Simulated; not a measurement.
# V2F6K2, r2SCAN: a self-consistent calculation at fixed positions

Program: an electronic-structure code (development build), plane waves with its own PAW datasets. The cell is a known structure type with other elements put in, at an estimated volume. It was generated, and needn't be a real material.

## Input

Lengths are in Å, energies in eV and positions fractional. Keys for the starting density, mixing and convergence are left out.

```yaml
crystal:
  lattice:
    - [0.0, 4.15896066, 4.15896066]
    - [4.15896066, 0.0, 4.15896066]
    - [4.15896066, 4.15896066, 0.0]
  atoms:
    - { symbol: V, position: [0.0, 0.0, 0.0], spin: 3.0 }
    - { symbol: V, position: [0.5, 0.5, 0.5], spin: -3.0 }
    - { symbol: F, position: [0.75, 0.25, 0.25] }
    - { symbol: F, position: [0.25, 0.75, 0.75] }
    - { symbol: F, position: [0.25, 0.75, 0.25] }
    - { symbol: F, position: [0.75, 0.25, 0.75] }
    - { symbol: F, position: [0.25, 0.25, 0.75] }
    - { symbol: F, position: [0.75, 0.75, 0.25] }
    - { symbol: K, position: [0.25, 0.25, 0.25] }
    - { symbol: K, position: [0.75, 0.75, 0.75] }
kpoints:
  mp_grid: { grid: [4, 4, 4], shift: [0.0, 0.0, 0.0] }
magnetization:
  spin_polarized: true
scf:
  occupations: { method: fermi_dirac, width: 0.0104 }
hamiltonian:
  pseudopotentials: { kind: paw }
  xc: r2scan
basis:
  ecutwfc: 500
```

## Result

- Free energy: -13791.1843 eV per cell, -1379.1184 eV per atom (its zero depends on the PAW datasets)
- Energy extrapolated to zero smearing: -13791.1843 eV per cell
- Valence electrons: 86
- k-points at the start of the run: 8
- Spin: collinear
- Total spin moment of the cell: about 0.0 μB

Electrons near each atom are the smooth valence density's integral over a sphere (radii in Å: V 1.40, F 0.96, K 1.40). The spheres may overlap, only waves up to 11 Å⁻¹ are summed, and the values aren't ionic charges. The spin moments are the program's own, from other spheres that don't overlap.

| Atom | Electrons | Spin moment, μB |
|---|---|---|
| V 1 | 12.27 | 2.26 |
| V 2 | 12.27 | -2.26 |
| F 3 | 6.76 | 0.00 |
| F 4 | 6.76 | 0.00 |
| F 5 | 6.76 | 0.00 |
| F 6 | 6.76 | 0.00 |
| F 7 | 6.76 | 0.00 |
| F 8 | 6.76 | 0.00 |
| K 9 | 7.81 | 0.00 |
| K 10 | 7.81 | 0.00 |

Long-wave Fourier components of the smooth valence density, as its integral over the cell times exp(-iG·r), in electrons:

| h k l | d, Å | Re | Im |
|---|---|---|---|
| 0 1 1 | 4.159 | 19.8 | 0.00 |
| 1 0 1 | 4.159 | 19.8 | 0.00 |
| 1 1 0 | 4.159 | 19.8 | 0.00 |
| 0 1 -1 | 2.941 | 15.5 | 0.00 |
| 1 0 -1 | 2.941 | 15.5 | 0.00 |
| 1 1 2 | 2.941 | 15.5 | 0.00 |
| 1 2 1 | 2.941 | 15.5 | 0.00 |
| 1 -1 0 | 2.941 | 15.5 | 0.00 |
| 2 1 1 | 2.941 | 15.5 | 0.00 |
| 0 0 2 | 2.401 | -22.4 | 0.00 |
| 0 2 0 | 2.401 | -22.4 | 0.00 |
| 2 0 0 | 2.401 | -22.4 | 0.00 |
| 2 2 2 | 2.401 | -22.4 | 0.00 |
| 0 2 2 | 2.079 | 43.6 | 0.00 |

This state isn't known to be the ground state.
